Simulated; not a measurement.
# Se6S6O4, PBE: a self-consistent calculation at fixed positions

Program: an electronic-structure code (development build), plane waves with its own PAW datasets. The cell is a known structure type with other elements put in, then strained and with its atoms displaced. It was generated, and needn't be a real material.

## Input

Lengths are in Å, energies in eV and positions fractional. Keys for the starting density, mixing and convergence are left out.

```yaml
crystal:
  lattice:
    - [0.012555, 3.759561, 0.040184]
    - [3.742452, 0.012555, -0.04464]
    - [2.109774, 1.676972, -19.384692]
  atoms:
    - { symbol: Se, position: [0.063358, 0.056084, 0.883887] }
    - { symbol: Se, position: [0.944593, 0.930701, 0.116018] }
    - { symbol: Se, position: [0.207398, 0.211011, 0.582431] }
    - { symbol: Se, position: [0.796921, 0.791318, 0.417575] }
    - { symbol: Se, position: [0.390225, 0.383372, 0.235997] }
    - { symbol: Se, position: [0.610444, 0.611475, 0.7646] }
    - { symbol: S, position: [0.139438, 0.145425, 0.708527] }
    - { symbol: S, position: [0.851542, 0.853621, 0.295284] }
    - { symbol: S, position: [0.294343, 0.284596, 0.425064] }
    - { symbol: S, position: [0.7105, 0.722214, 0.575844] }
    - { symbol: S, position: [0.470118, 0.466661, 0.044356] }
    - { symbol: S, position: [0.5329, 0.519882, 0.953746] }
    - { symbol: O, position: [0.579416, 0.087725, 0.829621] }
    - { symbol: O, position: [0.089481, 0.58661, 0.830822] }
    - { symbol: O, position: [0.407129, 0.912668, 0.170343] }
    - { symbol: O, position: [0.925072, 0.410789, 0.171502] }
kpoints:
  mp_grid: { grid: [5, 5, 1], shift: [0.0, 0.5, 0.0] }
magnetization:
  spin_polarized: false
scf:
  occupations: { method: fermi_dirac }
  lower_state_search: "off"
hamiltonian:
  pseudopotentials: { kind: paw }
  xc: pbe
basis:
  ecutwfc: 420
```

## Result

- Free energy: -40480.4502 eV per cell, -2530.0281 eV per atom (its zero depends on the PAW datasets)
- Energy extrapolated to zero smearing: -40480.3375 eV per cell
- Valence electrons: 156
- k-points at the start of the run: 13
- Spin: not polarised

Electrons near each atom are the smooth valence density's integral over a sphere (radii in Å: Se 1.40, S 1.32, O 0.95). The spheres may overlap, only waves up to 11 Å⁻¹ are summed, and the values aren't ionic charges.

| Atom | Electrons |
|---|---|
| Se 1 | 14.79 |
| Se 2 | 14.78 |
| Se 3 | 14.76 |
| Se 4 | 14.80 |
| Se 5 | 14.61 |
| Se 6 | 14.62 |
| S 7 | 5.07 |
| S 8 | 5.10 |
| S 9 | 5.13 |
| S 10 | 5.13 |
| S 11 | 5.79 |
| S 12 | 5.79 |
| O 13 | 5.51 |
| O 14 | 5.52 |
| O 15 | 5.51 |
| O 16 | 5.51 |

Long-wave Fourier components of the smooth valence density, as its integral over the cell times exp(-iG·r), in electrons:

| h k l | d, Å | Re | Im |
|---|---|---|---|
| 0 0 1 | 19.375 | 7.99 | 0.10 |
| 0 0 2 | 9.688 | -17.3 | 0.50 |
| 0 0 3 | 6.458 | -34.8 | 0.14 |
| 0 0 4 | 4.844 | -17.9 | -0.18 |
| 0 0 5 | 3.875 | 21.0 | 0.03 |
| 1 0 0 | 3.749 | 6.34 | -1.14 |
| 1 0 1 | 3.733 | 6.84 | -1.24 |
| 0 1 1 | 3.733 | 7.01 | 0.31 |
| 0 1 0 | 3.716 | 6.11 | 0.26 |
| 1 0 -1 | 3.630 | -0.21 | -0.23 |
| 0 1 2 | 3.617 | 1.76 | 0.46 |
| 1 0 2 | 3.588 | 1.68 | -0.23 |
| 0 1 -1 | 3.571 | -0.24 | 0.42 |
| 1 0 -2 | 3.411 | 25.5 | 0.59 |

This state isn't known to be the ground state.
